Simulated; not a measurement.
# Se6Tl4Ge2, a composed functional: a self-consistent calculation at fixed positions

Program: an electronic-structure code (development build), plane waves with its own PAW datasets. The cell is a known structure type with other elements put in, at an estimated volume. It was generated, and needn't be a real material.

## Input

Lengths are in Å, energies in eV and positions fractional. Keys for the starting density, mixing and convergence are left out.

```yaml
crystal:
  lattice:
    - [0.0, 3.90202, 0.0]
    - [11.722841, -1.95101, 0.0]
    - [0.529257, 0.0, -7.493475]
  atoms:
    - { symbol: Se, position: [0.087, 0.174, 0.9884] }
    - { symbol: Se, position: [0.913, 0.826, 0.0116] }
    - { symbol: Tl, position: [0.5059, 0.0118, 0.7475] }
    - { symbol: Tl, position: [0.4941, 0.9882, 0.2525] }
    - { symbol: Tl, position: [0.3364, 0.6728, 0.7875] }
    - { symbol: Tl, position: [0.6636, 0.3272, 0.2125] }
    - { symbol: Ge, position: [0.1491, 0.2982, 0.7188] }
    - { symbol: Ge, position: [0.8509, 0.7018, 0.2812] }
    - { symbol: Se, position: [0.0894, 0.1788, 0.472] }
    - { symbol: Se, position: [0.9106, 0.8212, 0.528] }
    - { symbol: Se, position: [0.7141, 0.4282, 0.712] }
    - { symbol: Se, position: [0.2859, 0.5718, 0.288] }
kpoints:
  mp_grid: { grid: [5, 2, 3], shift: [0.5, 0.0, 0.0] }
magnetization:
  spin_polarized: false
scf:
  occupations: { method: fermi_dirac, width: 0.0149 }
  lower_state_search: "off"
hamiltonian:
  pseudopotentials: { kind: paw }
  xc:
    exchange: { pbe: { weight: 1.0, kappa: 0.998, mu: 0.2561 } }
    correlation: lyp
basis:
  ecutwfc: 420
```

## Result

- Free energy: -87564.8749 eV per cell, -7297.0729 eV per atom (its zero depends on the PAW datasets)
- Energy extrapolated to zero smearing: -87564.8749 eV per cell
- Valence electrons: 176
- k-points at the start of the run: 16
- Spin: not polarised

Electrons near each atom are the smooth valence density's integral over a sphere (radii in Å: Se 1.40, Tl 1.40, Ge 1.40). The spheres may overlap, only waves up to 11 Å⁻¹ are summed, and the values aren't ionic charges.

| Atom | Electrons |
|---|---|
| Se 1 | 14.99 |
| Se 2 | 14.99 |
| Tl 3 | 11.16 |
| Tl 4 | 11.16 |
| Tl 5 | 11.20 |
| Tl 6 | 11.20 |
| Ge 7 | 12.95 |
| Ge 8 | 12.95 |
| Se 9 | 15.00 |
| Se 10 | 15.00 |
| Se 11 | 14.98 |
| Se 12 | 14.98 |

Long-wave Fourier components of the smooth valence density, as its integral over the cell times exp(-iG·r), in electrons:

| h k l | d, Å | Re | Im |
|---|---|---|---|
| 0 1 0 | 11.694 | 4.82 | 0.00 |
| 0 0 1 | 7.494 | -6.68 | 0.00 |
| 0 1 1 | 6.521 | 21.6 | 0.00 |
| 0 1 -1 | 6.117 | -9.91 | 0.00 |
| 0 2 0 | 5.847 | -28.0 | 0.00 |
| 0 2 1 | 4.776 | -19.1 | 0.00 |
| 0 2 -1 | 4.460 | 14.9 | 0.00 |
| 0 3 0 | 3.898 | -3.68 | 0.00 |
| 1 0 0 | 3.849 | 23.6 | 0.00 |
| 1 -1 0 | 3.849 | 23.6 | 0.00 |
| 0 0 2 | 3.747 | -25.3 | 0.00 |
| 0 1 2 | 3.643 | 28.3 | 0.00 |
| 0 3 1 | 3.562 | 17.3 | 0.00 |
| 0 1 -2 | 3.497 | 44.2 | 0.00 |

This state isn't known to be the ground state.
